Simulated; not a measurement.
# Ni4CeCd, PBE with spin-orbit coupling: a self-consistent calculation at fixed positions

Program: an electronic-structure code (development build), plane waves with its own PAW datasets. The cell is strained, with displaced atoms. It was generated, and needn't be a real material.

## Input

Lengths are in Å, energies in eV and positions fractional. Keys for the starting density, mixing and convergence are left out.

```yaml
crystal:
  lattice:
    - [0.007213, 3.645481, 3.64863]
    - [3.653987, 0.003898, 3.651945]
    - [3.653095, 3.647903, 0.00479]
  atoms:
    - { symbol: Ni, position: [0.639284, 0.581845, 0.654456] }
    - { symbol: Ni, position: [0.149235, 0.61424, 0.651764] }
    - { symbol: Ni, position: [0.628413, 0.655086, 0.111028] }
    - { symbol: Ni, position: [0.658729, 0.094578, 0.630147] }
    - { symbol: Ce, position: [0.254582, 0.252581, 0.241392] }
    - { symbol: Cd, position: [0.010208, 0.043274, 0.996108] }
kpoints:
  mp_grid: { grid: [4, 4, 4], shift: [0.5, 0.0, 0.0] }
magnetization:
  noncollinear: true
  spin_orbit: true
scf:
  occupations: { method: gaussian, width: 0.0285 }
hamiltonian:
  pseudopotentials: { kind: paw_fr }
  xc: pbe
basis:
  ecutwfc: 420
```

## Result

- Free energy: -38200.3040 eV per cell, -6366.7173 eV per atom (its zero depends on the PAW datasets)
- Energy extrapolated to zero smearing: -38200.3039 eV per cell
- Valence electrons: 104
- k-points at the start of the run: 32
- Spin: spinor wavefunctions, with every site's spin moment under 0.01 μB

Electrons near each atom are the smooth valence density's integral over a sphere (radii in Å: Ni 1.38, Ce 1.40, Cd 1.40). The spheres may overlap, only waves up to 11 Å⁻¹ are summed, and the values aren't ionic charges.

| Atom | Electrons |
|---|---|
| Ni 1 | 17.57 |
| Ni 2 | 17.59 |
| Ni 3 | 17.55 |
| Ni 4 | 17.58 |
| Ce 5 | 9.43 |
| Cd 6 | 18.83 |

Long-wave Fourier components of the smooth valence density, as its integral over the cell times exp(-iG·r), in electrons:

| h k l | d, Å | Re | Im |
|---|---|---|---|
| 1 1 1 | 4.218 | -10.9 | -14.6 |
| 0 1 0 | 4.212 | -5.65 | 10.5 |
| 0 0 1 | 4.210 | 0.05 | 20.0 |
| 1 0 0 | 4.207 | -4.04 | 15.4 |
| 0 1 1 | 3.650 | 7.52 | -4.07 |
| 1 1 0 | 3.648 | 9.34 | -4.19 |
| 1 0 1 | 3.645 | 5.10 | -0.56 |
| 1 2 1 | 2.583 | 13.1 | -17.8 |
| 1 1 2 | 2.581 | 13.9 | -6.59 |
| 2 1 1 | 2.579 | 15.0 | -3.43 |
| 0 1 -1 | 2.578 | 13.9 | 5.38 |
| 1 0 -1 | 2.577 | 15.0 | -1.22 |
| 1 -1 0 | 2.577 | 15.4 | 7.76 |
| 1 2 2 | 2.203 | 27.5 | -21.3 |

This state isn't known to be the ground state. An open f shell has many self-consistent states, and a run often ends in a higher one.
